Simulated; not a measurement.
# ClTl2O4Yb, PBE: a self-consistent calculation at fixed positions

Program: an electronic-structure code (development build), plane waves with its own PAW datasets. The cell is a known structure type with other elements put in, then strained and with its atoms displaced. It was generated, and needn't be a real material.

## Input

Lengths are in Å, energies in eV and positions fractional. Keys for the starting density, mixing and convergence are left out.

```yaml
crystal:
  lattice:
    - [3.903584, 0.024831, -0.035135]
    - [0.024831, 3.810303, 0.014803]
    - [-0.081303, 0.034254, 9.023424]
  atoms:
    - { symbol: Cl, position: [0.002716, 0.993911, 0.503131] }
    - { symbol: Tl, position: [0.503247, 0.511951, 0.719222] }
    - { symbol: Tl, position: [0.513169, 0.494894, 0.276803] }
    - { symbol: O, position: [0.497131, 0.999032, 0.843834] }
    - { symbol: O, position: [0.975259, 0.47708, 0.847464] }
    - { symbol: O, position: [0.520065, 0.002569, 0.150946] }
    - { symbol: O, position: [0.004222, 0.505181, 0.149404] }
    - { symbol: Yb, position: [0.004419, 0.987952, 0.011134] }
kpoints:
  mp_grid: { grid: [5, 5, 2], shift: [0.5, 0.0, 0.5] }
magnetization:
  spin_polarized: false
scf:
  occupations: { method: fermi_dirac }
  lower_state_search: "off"
hamiltonian:
  pseudopotentials: { kind: paw }
  xc: pbe
basis:
  ecutwfc: 420
```

## Result

- Free energy: -40031.6127 eV per cell, -5003.9516 eV per atom (its zero depends on the PAW datasets)
- Energy extrapolated to zero smearing: -40031.4860 eV per cell
- Valence electrons: 81
- k-points at the start of the run: 25
- Spin: not polarised

Electrons near each atom are the smooth valence density's integral over a sphere (radii in Å: Cl 1.28, Tl 1.40, O 0.95, Yb 1.40). The spheres may overlap, only waves up to 11 Å⁻¹ are summed, and the values aren't ionic charges.

| Atom | Electrons |
|---|---|
| Cl 1 | 6.10 |
| Tl 2 | 11.23 |
| Tl 3 | 11.23 |
| O 4 | 5.57 |
| O 5 | 5.57 |
| O 6 | 5.63 |
| O 7 | 5.63 |
| Yb 8 | 22.05 |

Long-wave Fourier components of the smooth valence density, as its integral over the cell times exp(-iG·r), in electrons:

| h k l | d, Å | Re | Im |
|---|---|---|---|
| 0 0 1 | 9.022 | 25.3 | -1.33 |
| 0 0 2 | 4.511 | -0.25 | -3.58 |
| 1 0 0 | 3.903 | 6.24 | 1.49 |
| 0 1 0 | 3.810 | 6.23 | 1.32 |
| 1 0 -1 | 3.606 | 16.3 | 1.37 |
| 1 0 1 | 3.559 | 16.9 | -1.14 |
| 0 1 1 | 3.520 | 16.1 | -0.25 |
| 0 1 -1 | 3.500 | 16.3 | 1.77 |
| 0 0 3 | 3.007 | 2.30 | -3.65 |
| 1 0 -2 | 2.978 | 33.0 | 0.61 |
| 1 0 2 | 2.925 | 31.7 | -3.57 |
| 0 1 2 | 2.922 | 32.5 | -0.81 |
| 0 1 -2 | 2.900 | 30.2 | 3.31 |
| 1 1 0 | 2.744 | 14.2 | -0.59 |

This state isn't known to be the ground state.
